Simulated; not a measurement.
# Lu2Pb4, r2SCAN: a self-consistent calculation at fixed positions

Program: an electronic-structure code (development build), plane waves with its own PAW datasets. The cell is a known structure type with other elements put in, at an estimated volume, with no exact symmetry. It was generated, and needn't be a real material.

## Input

Lengths are in Å, energies in eV and positions fractional. Keys for the starting density, mixing and convergence are left out.

```yaml
crystal:
  lattice:
    - [0.00411514, 7.60242294, 0.00206006]
    - [3.79072659, 0.00205707, -0.00180368]
    - [1.89958568, 1.89981114, -6.69947237]
  atoms:
    - { symbol: Lu, position: [0.995245, 0.022334, 0.989631] }
    - { symbol: Lu, position: [0.495856, 0.003574, 0.001186] }
    - { symbol: Pb, position: [0.165282, 0.338721, 0.336838] }
    - { symbol: Pb, position: [0.665515, 0.329763, 0.337167] }
    - { symbol: Pb, position: [0.32911, 0.671748, 0.668082] }
    - { symbol: Pb, position: [0.82505, 0.671766, 0.662178] }
kpoints:
  mp_grid: { grid: [3, 5, 3], shift: [0.0, 0.0, 0.5] }
magnetization:
  spin_polarized: false
scf:
  occupations: { method: fermi_dirac }
  lower_state_search: "off"
hamiltonian:
  pseudopotentials: { kind: paw }
  xc: r2scan
basis:
  ecutwfc: 500
```

## Result

- Free energy: -77171.4192 eV per cell, -12861.9032 eV per atom (its zero depends on the PAW datasets)
- Energy extrapolated to zero smearing: -77171.3520 eV per cell
- Valence electrons: 106
- k-points at the start of the run: 23
- Spin: not polarised

Electrons near each atom are the smooth valence density's integral over a sphere (radii in Å: Lu 1.40, Pb 1.40). The spheres may overlap, only waves up to 11 Å⁻¹ are summed, and the values aren't ionic charges.

| Atom | Electrons |
|---|---|
| Lu 1 | 22.64 |
| Lu 2 | 22.65 |
| Pb 3 | 11.98 |
| Pb 4 | 11.98 |
| Pb 5 | 11.99 |
| Pb 6 | 11.99 |

Long-wave Fourier components of the smooth valence density, as its integral over the cell times exp(-iG·r), in electrons:

| h k l | d, Å | Re | Im |
|---|---|---|---|
| 1 0 0 | 7.315 | -0.27 | 0.24 |
| 0 0 1 | 6.699 | 20.4 | 1.48 |
| 1 0 1 | 5.788 | -0.06 | 0.92 |
| 1 0 -1 | 4.381 | -0.10 | -1.46 |
| 2 0 0 | 3.657 | 18.8 | 1.22 |
| 2 0 1 | 3.656 | 21.1 | 2.54 |
| 0 1 1 | 3.648 | 19.8 | -1.53 |
| 0 1 0 | 3.647 | 19.9 | -2.72 |
| 1 0 2 | 3.418 | 0.43 | 3.22 |
| 1 1 1 | 3.367 | 0.80 | -0.71 |
| 1 -1 0 | 3.364 | -0.49 | 2.55 |
| 0 0 2 | 3.349 | 20.5 | 2.32 |
| 1 1 0 | 3.172 | -0.10 | -1.76 |
| 1 -1 -1 | 3.171 | -0.06 | 0.51 |

This state isn't known to be the ground state.
